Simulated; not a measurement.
# Cl4Be2, PBE0: a self-consistent calculation at fixed positions

Program: an electronic-structure code (development build), plane waves with its own PAW datasets. The cell is a known structure type with other elements put in, then strained and with its atoms displaced. It was generated, and needn't be a real material.

## Input

Lengths are in Å, energies in eV and positions fractional. Keys for the starting density, mixing and convergence are left out.

```yaml
crystal:
  lattice:
    - [0.017533, -0.048584, 5.186553]
    - [5.189037, -0.011971, 0.017616]
    - [2.574568, 4.872125, -2.630068]
  atoms:
    - { symbol: Cl, position: [0.158749, 0.121207, 0.252772] }
    - { symbol: Cl, position: [0.910363, 0.899628, 0.781059] }
    - { symbol: Cl, position: [0.398685, 0.349066, 0.787034] }
    - { symbol: Cl, position: [0.618389, 0.642505, 0.241304] }
    - { symbol: Be, position: [0.261147, 0.988595, 0.995329] }
    - { symbol: Be, position: [0.758773, 0.983575, 0.014761] }
kpoints:
  mp_grid: { grid: [3, 3, 2], shift: [0, 0, 0] }
magnetization:
  spin_polarized: false
scf:
  occupations: { method: fermi_dirac }
hamiltonian:
  pseudopotentials: { kind: paw }
  xc: pbe0
basis:
  ecutwfc: 420
```

## Result

The hybrid ran on the mesh above. Its free energy and density were then corrected to a 4×4×4 mesh, by adding the change that a PBE run showed between the two meshes.

- Free energy: -4515.5101 eV per cell, -752.5850 eV per atom (its zero depends on the PAW datasets)
- Valence electrons: 32
- k-points at the start of the run: 10
- Spin: not polarised

Electrons near each atom are the smooth valence density's integral over a sphere (radii in Å: Cl 1.28, Be 1.31). The spheres may overlap, only waves up to 11 Å⁻¹ are summed, and the values aren't ionic charges.

| Atom | Electrons |
|---|---|
| Cl 1 | 6.23 |
| Cl 2 | 6.34 |
| Cl 3 | 6.27 |
| Cl 4 | 6.29 |
| Be 5 | 2.48 |
| Be 6 | 2.04 |

Long-wave Fourier components of the smooth valence density, as its integral over the cell times exp(-iG·r), in electrons:

| h k l | d, Å | Re | Im |
|---|---|---|---|
| 0 0 1 | 4.853 | 4.71 | -0.37 |
| 1 0 -1 | 4.610 | 0.09 | -1.16 |
| 0 1 0 | 4.585 | 3.71 | -0.58 |
| 0 1 1 | 4.567 | 3.44 | 0.60 |
| 1 0 0 | 4.539 | -0.80 | -1.24 |
| 1 1 0 | 3.680 | 0.39 | -0.31 |
| 1 -1 -1 | 3.656 | 0.64 | -0.10 |
| 1 1 -1 | 2.956 | 13.5 | -0.84 |
| 1 -1 -2 | 2.934 | -13.4 | -1.10 |
| 1 1 1 | 2.909 | -12.7 | 3.27 |
| 1 -1 0 | 2.906 | 13.1 | -1.57 |
| 1 0 -2 | 2.768 | -0.24 | 0.33 |
| 0 1 -1 | 2.751 | -0.47 | -0.37 |
| 0 1 2 | 2.740 | 0.29 | 0.86 |

This state isn't known to be the ground state.
